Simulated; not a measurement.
# I4As3K, a composed functional: a self-consistent calculation at fixed positions

Program: an electronic-structure code (development build), plane waves with its own PAW datasets. The cell is a known structure type with other elements put in, at an estimated volume, with no exact symmetry. It was generated, and needn't be a real material.

## Input

Lengths are in Å, energies in eV and positions fractional. Keys for the starting density, mixing and convergence are left out.

```yaml
crystal:
  lattice:
    - [2.45643506, 4.12033033, -0.0596125]
    - [-2.49120554, 4.14040514, -0.07210516]
    - [0.04503525, -2.95715818, 13.44492854]
  atoms:
    - { symbol: I, position: [0.130899, 0.086251, 0.27156] }
    - { symbol: I, position: [0.88707, 0.953517, 0.733568] }
    - { symbol: I, position: [0.311754, 0.352612, 0.93904] }
    - { symbol: I, position: [0.697529, 0.738694, 0.119932] }
    - { symbol: As, position: [0.330414, 0.189732, 0.698798] }
    - { symbol: As, position: [0.850877, 0.74461, 0.331703] }
    - { symbol: As, position: [0.055513, 0.967525, 0.000724] }
    - { symbol: K, position: [0.534922, 0.47209, 0.483489] }
kpoints:
  mp_grid: { grid: [4, 4, 2], shift: [0.0, 0.5, 0.0] }
magnetization:
  spin_polarized: false
scf:
  occupations: { method: fermi_dirac }
  lower_state_search: "off"
hamiltonian:
  pseudopotentials: { kind: paw }
  xc: { exchange: { b88: 0.66, slater: 0.34 }, correlation: vwn5 }
basis:
  ecutwfc: 420
```

## Result

- Free energy: -46175.1837 eV per cell, -5771.8980 eV per atom (its zero depends on the PAW datasets)
- Energy extrapolated to zero smearing: -46175.0861 eV per cell
- Valence electrons: 122
- k-points at the start of the run: 16
- Spin: not polarised

Electrons near each atom are the smooth valence density's integral over a sphere (radii in Å: I 1.40, As 1.40, K 1.40). The spheres may overlap, only waves up to 11 Å⁻¹ are summed, and the values aren't ionic charges.

| Atom | Electrons |
|---|---|
| I 1 | 15.07 |
| I 2 | 15.18 |
| I 3 | 15.10 |
| I 4 | 15.10 |
| As 5 | 14.04 |
| As 6 | 13.84 |
| As 7 | 13.72 |
| K 8 | 7.81 |

Long-wave Fourier components of the smooth valence density, as its integral over the cell times exp(-iG·r), in electrons:

| h k l | d, Å | Re | Im |
|---|---|---|---|
| 0 0 1 | 13.396 | 17.6 | -4.88 |
| 0 0 2 | 6.698 | -14.3 | 1.26 |
| 0 0 3 | 4.465 | 34.5 | -7.44 |
| 0 1 0 | 4.227 | 24.0 | 1.73 |
| 1 0 0 | 4.200 | 15.6 | -4.38 |
| 0 1 -1 | 4.184 | -17.0 | -2.77 |
| 1 0 -1 | 4.148 | -7.61 | 0.53 |
| 1 1 -1 | 4.120 | 24.3 | -4.53 |
| 1 1 0 | 4.020 | -12.2 | 10.3 |
| 0 1 1 | 3.893 | 28.5 | 5.50 |
| 1 0 1 | 3.881 | 19.2 | -16.9 |
| 1 1 -2 | 3.861 | 28.7 | -3.84 |
| 0 1 -2 | 3.795 | -29.2 | 8.34 |
| 1 0 -2 | 3.761 | -23.0 | -14.7 |

This state isn't known to be the ground state.
